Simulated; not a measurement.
# Mg4Ni4Ge4, a composed functional: a self-consistent calculation at fixed positions

Program: an electronic-structure code (development build), plane waves with its own PAW datasets. The cell is strained, with displaced atoms. It was generated, and needn't be a real material.

## Input

Lengths are in Å, energies in eV and positions fractional. Keys for the starting density, mixing and convergence are left out.

```yaml
crystal:
  lattice:
    - [6.347447, -0.002384, -0.016993]
    - [-0.001499, 4.001812, -0.004246]
    - [-0.018222, -0.00724, 6.803324]
  atoms:
    - { symbol: Mg, position: [0.003962, 0.247888, 0.701522] }
    - { symbol: Mg, position: [0.503225, 0.737922, 0.187013] }
    - { symbol: Mg, position: [0.497629, 0.246029, 0.806641] }
    - { symbol: Mg, position: [0.009751, 0.755164, 0.32174] }
    - { symbol: Ni, position: [0.338693, 0.309903, 0.452277] }
    - { symbol: Ni, position: [0.153882, 0.749041, 0.943323] }
    - { symbol: Ni, position: [0.856655, 0.233529, 0.050055] }
    - { symbol: Ni, position: [0.664013, 0.760723, 0.556378] }
    - { symbol: Ge, position: [0.216129, 0.260834, 0.114447] }
    - { symbol: Ge, position: [0.287881, 0.762987, 0.616324] }
    - { symbol: Ge, position: [0.716209, 0.254063, 0.388801] }
    - { symbol: Ge, position: [0.776625, 0.740454, 0.88038] }
kpoints:
  mp_grid: { grid: [3, 5, 3], shift: [0.5, 0.0, 0.0] }
magnetization:
  spin_polarized: false
scf:
  occupations: { method: fermi_dirac, width: 0.0439 }
  lower_state_search: "off"
hamiltonian:
  pseudopotentials: { kind: paw }
  xc: { exchange: slater, correlation: lyp }
basis:
  ecutwfc: 420
```

## Result

- Free energy: -47259.1758 eV per cell, -3938.2646 eV per atom (its zero depends on the PAW datasets)
- Energy extrapolated to zero smearing: -47259.1515 eV per cell
- Valence electrons: 168
- k-points at the start of the run: 23
- Spin: not polarised

Electrons near each atom are the smooth valence density's integral over a sphere (radii in Å: Mg 1.40, Ni 1.38, Ge 1.40). The spheres may overlap, only waves up to 11 Å⁻¹ are summed, and the values aren't ionic charges.

| Atom | Electrons |
|---|---|
| Mg 1 | 9.19 |
| Mg 2 | 9.15 |
| Mg 3 | 9.17 |
| Mg 4 | 9.12 |
| Ni 5 | 18.00 |
| Ni 6 | 17.91 |
| Ni 7 | 17.91 |
| Ni 8 | 17.96 |
| Ge 9 | 13.33 |
| Ge 10 | 13.42 |
| Ge 11 | 13.27 |
| Ge 12 | 13.34 |

Long-wave Fourier components of the smooth valence density, as its integral over the cell times exp(-iG·r), in electrons:

| h k l | d, Å | Re | Im |
|---|---|---|---|
| 0 0 1 | 6.803 | -0.46 | 2.80 |
| 1 0 0 | 6.347 | 1.57 | -1.06 |
| 1 0 -1 | 4.654 | 29.3 | 0.01 |
| 1 0 1 | 4.629 | 27.7 | -0.94 |
| 0 1 0 | 4.002 | -3.97 | 1.07 |
| 0 1 -1 | 3.453 | 22.0 | -4.35 |
| 0 1 1 | 3.446 | -14.3 | 1.25 |
| 0 0 2 | 3.402 | 28.6 | 0.82 |
| 1 -1 0 | 3.386 | 4.25 | 7.30 |
| 1 1 0 | 3.384 | 2.77 | 3.82 |
| 2 0 0 | 3.174 | -28.6 | -0.95 |
| 1 1 -1 | 3.035 | 10.1 | -1.90 |
| 1 -1 -1 | 3.033 | -17.8 | 0.44 |
| 1 -1 1 | 3.030 | -11.7 | -2.11 |

This state isn't known to be the ground state.
